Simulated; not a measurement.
# Si6Nb10, a composed functional: a self-consistent calculation at fixed positions

Program: an electronic-structure code (development build), plane waves with its own PAW datasets. The cell matches entry 1528784 of the Crystallography Open Database, at 1.027 times its volume per atom.

## Input

Lengths are in Å, energies in eV and positions fractional. Keys for the starting density, mixing and convergence are left out.

```yaml
crystal:
  lattice:
    - [-3.31403921, 3.31403921, 5.99452693]
    - [3.31403921, -3.31403921, 5.99452693]
    - [3.31403921, 3.31403921, -5.99452693]
  atoms:
    - { symbol: Si, position: [0.25, 0.25, 0.0] }
    - { symbol: Si, position: [0.75, 0.75, 0.0] }
    - { symbol: Nb, position: [0.816, 0.316, 0.832] }
    - { symbol: Nb, position: [0.316, 0.484, 0.5] }
    - { symbol: Nb, position: [0.484, 0.984, 0.168] }
    - { symbol: Nb, position: [0.984, 0.816, 0.5] }
    - { symbol: Nb, position: [0.684, 0.516, 0.5] }
    - { symbol: Nb, position: [0.184, 0.684, 0.168] }
    - { symbol: Nb, position: [0.016, 0.184, 0.5] }
    - { symbol: Nb, position: [0.516, 0.016, 0.832] }
    - { symbol: Nb, position: [0.0, 0.0, 0.0] }
    - { symbol: Nb, position: [0.5, 0.5, 0.0] }
    - { symbol: Si, position: [0.875, 0.375, 0.25] }
    - { symbol: Si, position: [0.375, 0.125, 0.5] }
    - { symbol: Si, position: [0.125, 0.625, 0.75] }
    - { symbol: Si, position: [0.625, 0.875, 0.5] }
kpoints:
  mp_grid: { grid: [3, 3, 4], shift: [0.0, 0.0, 0.0] }
magnetization:
  spin_polarized: false
scf:
  occupations: { method: gaussian, width: 0.012 }
  lower_state_search: "off"
hamiltonian:
  pseudopotentials: { kind: paw }
  xc: { exchange: { rpw86: 0.25, b88: 0.75 }, correlation: pbesol }
basis:
  ecutwfc: 420
```

## Result

- Free energy: -49678.4373 eV per cell, -3104.9023 eV per atom (its zero depends on the PAW datasets)
- Energy extrapolated to zero smearing: -49678.4370 eV per cell
- Valence electrons: 154
- k-points at the start of the run: 14
- Spin: not polarised

Electrons near each atom are the smooth valence density's integral over a sphere (radii in Å: Si 1.40, Nb 1.40). The spheres may overlap, only waves up to 11 Å⁻¹ are summed, and the values aren't ionic charges.

| Atom | Electrons |
|---|---|
| Si 1 | 3.62 |
| Si 2 | 3.62 |
| Nb 3 | 11.38 |
| Nb 4 | 11.38 |
| Nb 5 | 11.39 |
| Nb 6 | 11.38 |
| Nb 7 | 11.38 |
| Nb 8 | 11.38 |
| Nb 9 | 11.38 |
| Nb 10 | 11.39 |
| Nb 11 | 11.51 |
| Nb 12 | 11.51 |
| Si 13 | 4.01 |
| Si 14 | 4.01 |
| Si 15 | 4.01 |
| Si 16 | 4.01 |

Long-wave Fourier components of the smooth valence density, as its integral over the cell times exp(-iG·r), in electrons:

| h k l | d, Å | Re | Im |
|---|---|---|---|
| 1 1 -1 | 5.995 | 0.73 | 0.00 |
| 0 0 1 | 4.687 | -0.32 | 0.00 |
| 1 -1 0 | 4.687 | -0.34 | 0.00 |
| 0 2 -1 | 3.692 | 14.9 | 0.00 |
| 1 1 0 | 3.692 | 14.9 | 0.00 |
| 1 1 -2 | 3.692 | 14.9 | 0.00 |
| 2 0 -1 | 3.692 | 14.9 | 0.00 |
| 1 -1 1 | 3.314 | -11.8 | 0.00 |
| 1 -1 -1 | 3.314 | -11.8 | 0.00 |
| 2 2 -2 | 2.997 | -23.4 | 0.00 |
| 0 2 0 | 2.900 | 19.0 | 0.00 |
| 0 2 -2 | 2.900 | 19.0 | 0.00 |
| 2 0 0 | 2.900 | 19.0 | 0.00 |
| 2 0 -2 | 2.900 | 19.0 | 0.00 |

This state isn't known to be the ground state.
